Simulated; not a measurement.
# BaTiO3, HSE06: a self-consistent calculation at fixed positions

Program: an electronic-structure code (development build), plane waves with its own PAW datasets. The cell matches entry 9014179 of the Crystallography Open Database, at 0.974 times its volume per atom.

## Input

Lengths are in Å, energies in eV and positions fractional. Keys for the starting density, mixing and convergence are left out.

```yaml
crystal:
  lattice:
    - [3.97113185, 0.0, 0.0]
    - [0.01067706, 3.97112194, 0.0]
    - [0.01067706, 0.01064732, 3.97110211]
  atoms:
    - { symbol: Ba, position: [0.0, 0.0, 0.0] }
    - { symbol: Ti, position: [0.4864, 0.4864, 0.4864], spin: 1.0 }
    - { symbol: O, position: [0.5093, 0.5093, 0.0181] }
    - { symbol: O, position: [0.0181, 0.5093, 0.5093] }
    - { symbol: O, position: [0.5093, 0.0181, 0.5093] }
kpoints:
  mp_grid: { grid: [3, 3, 3], shift: [0, 0, 0] }
magnetization:
  spin_polarized: true
scf:
  occupations: { method: fermi_dirac, width: 0.1159 }
hamiltonian:
  pseudopotentials: { kind: paw }
  xc: hse06
basis:
  ecutwfc: 420
```

## Result

The hybrid ran on the mesh above. Its free energy and density were then corrected to a 5×5×5 mesh, by adding the change that a PBE run showed between the two meshes.

- Free energy: -10163.4917 eV per cell, -2032.6983 eV per atom (its zero depends on the PAW datasets)
- Valence electrons: 40
- k-points at the start of the run: 6
- Spin: collinear, with every site's spin moment under 0.01 μB

Electrons near each atom are the smooth valence density's integral over a sphere (radii in Å: Ba 1.40, Ti 1.40, O 0.95). The spheres may overlap, only waves up to 11 Å⁻¹ are summed, and the values aren't ionic charges.

| Atom | Electrons |
|---|---|
| Ba 1 | 7.44 |
| Ti 2 | 11.97 |
| O 3 | 5.78 |
| O 4 | 5.78 |
| O 5 | 5.78 |

Long-wave Fourier components of the smooth valence density, as its integral over the cell times exp(-iG·r), in electrons:

| h k l | d, Å | Re | Im |
|---|---|---|---|
| 0 1 0 | 3.971 | -8.47 | -0.74 |
| 1 0 0 | 3.971 | -8.47 | -0.74 |
| 0 0 1 | 3.971 | -8.47 | -0.74 |
| 1 1 0 | 2.812 | 5.40 | 2.18 |
| 0 1 1 | 2.812 | 5.40 | 2.18 |
| 1 0 1 | 2.812 | 5.40 | 2.18 |
| 1 -1 0 | 2.804 | 5.38 | 0.00 |
| 0 1 -1 | 2.804 | 5.38 | 0.00 |
| 1 0 -1 | 2.804 | 5.38 | 0.00 |
| 1 1 1 | 2.299 | 6.98 | -3.98 |
| 1 1 -1 | 2.291 | 7.03 | -1.33 |
| 1 -1 1 | 2.291 | 7.03 | -1.33 |
| 1 -1 -1 | 2.291 | 7.03 | 1.33 |
| 0 2 0 | 1.986 | 14.5 | -0.62 |

This state isn't known to be the ground state. A hybrid can settle in a wrong state on a partly filled d or f shell, so these values are doubtful.
